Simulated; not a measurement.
# F2S2Er2, PBE: a self-consistent calculation at fixed positions

Program: an electronic-structure code (development build), plane waves with its own PAW datasets. The cell matches entry 1532174 of the Crystallography Open Database, at 0.987 times its volume per atom.

## Input

Lengths are in Å, energies in eV and positions fractional. Keys for the starting density, mixing and convergence are left out.

```yaml
crystal:
  lattice:
    - [3.730058, 0.0, 0.0]
    - [0.0, 3.730058, 0.0]
    - [0.0, 0.0, 6.784223]
  atoms:
    - { symbol: F, position: [0.75, 0.25, 0.0] }
    - { symbol: F, position: [0.25, 0.75, 0.0] }
    - { symbol: S, position: [0.25, 0.25, 0.6449] }
    - { symbol: S, position: [0.75, 0.75, 0.3551] }
    - { symbol: Er, position: [0.25, 0.25, 0.22864] }
    - { symbol: Er, position: [0.75, 0.75, 0.77136] }
kpoints:
  mp_grid: { grid: [5, 5, 3], shift: [0.0, 0.0, 0.0] }
magnetization:
  spin_polarized: false
scf:
  occupations: { method: fermi_dirac }
  lower_state_search: "off"
hamiltonian:
  pseudopotentials: { kind: paw }
  xc: pbe
basis:
  ecutwfc: 420
```

## Result

- Free energy: -27603.3038 eV per cell, -4600.5506 eV per atom (its zero depends on the PAW datasets)
- Energy extrapolated to zero smearing: -27602.7334 eV per cell
- Valence electrons: 70
- k-points at the start of the run: 12
- Spin: not polarised

Electrons near each atom are the smooth valence density's integral over a sphere (radii in Å: F 0.96, S 1.32, Er 1.40). The spheres may overlap, only waves up to 11 Å⁻¹ are summed, and the values aren't ionic charges.

| Atom | Electrons |
|---|---|
| F 1 | 6.74 |
| F 2 | 6.74 |
| S 3 | 5.40 |
| S 4 | 5.40 |
| Er 5 | 19.94 |
| Er 6 | 19.94 |

Long-wave Fourier components of the smooth valence density, as its integral over the cell times exp(-iG·r), in electrons:

| h k l | d, Å | Re | Im |
|---|---|---|---|
| 0 0 1 | 6.784 | 12.3 | 0.00 |
| 0 0 2 | 3.392 | -20.1 | 0.00 |
| 0 1 1 | 3.269 | -25.4 | 0.00 |
| 0 1 -1 | 3.269 | 25.4 | 0.00 |
| 1 0 1 | 3.269 | -25.4 | 0.00 |
| 1 0 -1 | 3.269 | 25.4 | 0.00 |
| 1 1 0 | 2.638 | -20.4 | 0.00 |
| 1 -1 0 | 2.638 | 20.4 | 0.00 |
| 0 1 2 | 2.510 | -10.2 | 0.00 |
| 0 1 -2 | 2.510 | 10.2 | 0.00 |
| 1 0 2 | 2.510 | -10.2 | 0.00 |
| 1 0 -2 | 2.510 | 10.2 | 0.00 |
| 1 1 1 | 2.458 | 8.44 | 0.00 |
| 1 1 -1 | 2.458 | 8.44 | 0.00 |

This state isn't known to be the ground state.
